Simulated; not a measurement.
# Be2Sm2Rb2, r2SCAN: a self-consistent calculation at fixed positions

Program: an electronic-structure code (development build), plane waves with its own PAW datasets. The cell is a known structure type with other elements put in, at an estimated volume. It was generated, and needn't be a real material.

## Input

Lengths are in Å, energies in eV and positions fractional. Keys for the starting density, mixing and convergence are left out.

```yaml
crystal:
  lattice:
    - [4.974668, 0.0, 0.0]
    - [-2.487334, 4.30819, 0.0]
    - [0.0, 0.0, 8.070363]
  atoms:
    - { symbol: Be, position: [0.3333, 0.6667, 0.0] }
    - { symbol: Be, position: [0.6666, 0.3333, 0.5] }
    - { symbol: Sm, position: [0.0, 0.0, 0.159] }
    - { symbol: Sm, position: [0.0, 0.0, 0.659] }
    - { symbol: Rb, position: [0.3333, 0.6667, 0.391] }
    - { symbol: Rb, position: [0.6666, 0.3333, 0.891] }
kpoints:
  mp_grid: { grid: [4, 4, 3], shift: [0.0, 0.0, 0.5] }
magnetization:
  spin_polarized: false
scf:
  occupations: { method: fermi_dirac }
  lower_state_search: standard
hamiltonian:
  pseudopotentials: { kind: paw }
  xc: r2scan
basis:
  ecutwfc: 500
```

## Result

- Free energy: -23242.4590 eV per cell, -3873.7432 eV per atom (its zero depends on the PAW datasets)
- Energy extrapolated to zero smearing: -23242.2549 eV per cell
- Valence electrons: 54
- k-points at the start of the run: 17
- Spin: not polarised

Electrons near each atom are the smooth valence density's integral over a sphere (radii in Å: Be 1.31, Sm 1.40, Rb 1.40). The spheres may overlap, only waves up to 11 Å⁻¹ are summed, and the values aren't ionic charges.

| Atom | Electrons |
|---|---|
| Be 1 | 1.47 |
| Be 2 | 1.47 |
| Sm 3 | 13.68 |
| Sm 4 | 13.68 |
| Rb 5 | 7.59 |
| Rb 6 | 7.59 |

Long-wave Fourier components of the smooth valence density, as its integral over the cell times exp(-iG·r), in electrons:

| h k l | d, Å | Re | Im |
|---|---|---|---|
| 0 1 0 | 4.308 | 15.7 | 0.00 |
| 1 0 0 | 4.308 | 15.7 | 0.00 |
| 1 -1 0 | 4.308 | 15.7 | 0.00 |
| 0 0 2 | 4.035 | -4.67 | -8.97 |
| 0 1 1 | 3.801 | 5.84 | -5.48 |
| 0 1 -1 | 3.801 | -5.84 | -5.48 |
| 1 0 1 | 3.801 | -5.84 | 5.48 |
| 1 0 -1 | 3.801 | 5.84 | 5.48 |
| 1 -1 1 | 3.801 | 5.84 | -5.48 |
| 1 -1 -1 | 3.801 | -5.84 | -5.48 |
| 0 1 2 | 2.945 | -8.28 | -19.4 |
| 0 1 -2 | 2.945 | -8.28 | 19.4 |
| 1 0 2 | 2.945 | -8.28 | -19.4 |
| 1 0 -2 | 2.945 | -8.29 | 19.4 |

This state isn't known to be the ground state.
